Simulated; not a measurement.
# Tl3Sm3Mg3, PBE: a self-consistent calculation at fixed positions

Program: an electronic-structure code (development build), plane waves with its own PAW datasets. The cell is strained, with displaced atoms. It was generated, and needn't be a real material.

## Input

Lengths are in Å, energies in eV and positions fractional. Keys for the starting density, mixing and convergence are left out.

```yaml
crystal:
  lattice:
    - [3.819645, 6.548268, -0.115637]
    - [-3.742966, 6.503997, -0.148201]
    - [0.019957, -0.09335, 4.526966]
  atoms:
    - { symbol: Tl, position: [0.334994, 0.332692, 0.48719] }
    - { symbol: Tl, position: [0.661459, 0.671603, 0.513155] }
    - { symbol: Tl, position: [0.007316, 0.000385, 0.995899] }
    - { symbol: Sm, position: [0.577885, 0.428482, 0.992916] }
    - { symbol: Sm, position: [0.42983, 0.011792, 0.987656] }
    - { symbol: Sm, position: [0.988914, 0.576934, 0.99118] }
    - { symbol: Mg, position: [0.23314, 0.759616, 0.491969] }
    - { symbol: Mg, position: [0.747218, 0.007771, 0.499618] }
    - { symbol: Mg, position: [0.007498, 0.24117, 0.49965] }
kpoints:
  mp_grid: { grid: [3, 3, 4], shift: [0.0, 0.0, 0.0] }
magnetization:
  spin_polarized: true
scf:
  occupations: { method: fermi_dirac }
hamiltonian:
  pseudopotentials: { kind: paw }
  xc: pbe
basis:
  ecutwfc: 420
```

## Result

- Free energy: -64839.7105 eV per cell, -7204.4123 eV per atom (its zero depends on the PAW datasets)
- Energy extrapolated to zero smearing: -64839.3013 eV per cell
- Valence electrons: 117
- k-points at the start of the run: 19
- Spin: collinear
- Total spin moment of the cell: about 5.8 μB

Electrons near each atom are the smooth valence density's integral over a sphere (radii in Å: Tl 1.40, Sm 1.40, Mg 1.40). The spheres may overlap, only waves up to 11 Å⁻¹ are summed, and the values aren't ionic charges. The spin moments are the program's own, from other spheres that don't overlap.

| Atom | Electrons | Spin moment, μB |
|---|---|---|
| Tl 1 | 11.56 | 0.01 |
| Tl 2 | 11.55 | 0.00 |
| Tl 3 | 11.51 | -0.01 |
| Sm 4 | 13.77 | 5.63 |
| Sm 5 | 13.79 | 5.60 |
| Sm 6 | 13.77 | -5.62 |
| Mg 7 | 9.00 | -0.01 |
| Mg 8 | 9.01 | 0.00 |
| Mg 9 | 9.02 | -0.01 |

Long-wave Fourier components of the smooth valence density, as its integral over the cell times exp(-iG·r), in electrons:

| h k l | d, Å | Re | Im |
|---|---|---|---|
| 1 0 0 | 6.576 | -1.43 | 0.52 |
| 1 1 0 | 6.522 | -2.19 | -0.06 |
| 0 1 0 | 6.508 | -0.37 | -0.92 |
| 0 0 1 | 4.524 | 0.81 | 1.92 |
| 1 1 -1 | 3.791 | -1.26 | 0.28 |
| 2 1 0 | 3.789 | 7.15 | 0.45 |
| 1 -1 0 | 3.781 | 6.48 | -4.93 |
| 0 1 -1 | 3.765 | 0.71 | -0.25 |
| 1 2 0 | 3.750 | 5.52 | -1.06 |
| 1 0 -1 | 3.750 | 2.11 | 1.64 |
| 1 0 1 | 3.705 | -0.89 | 0.78 |
| 0 1 1 | 3.667 | -1.11 | -0.13 |
| 1 1 1 | 3.648 | 1.20 | -1.73 |
| 2 0 0 | 3.288 | 13.9 | -2.60 |

This state isn't known to be the ground state. An open f shell has many self-consistent states, and a run often ends in a higher one.
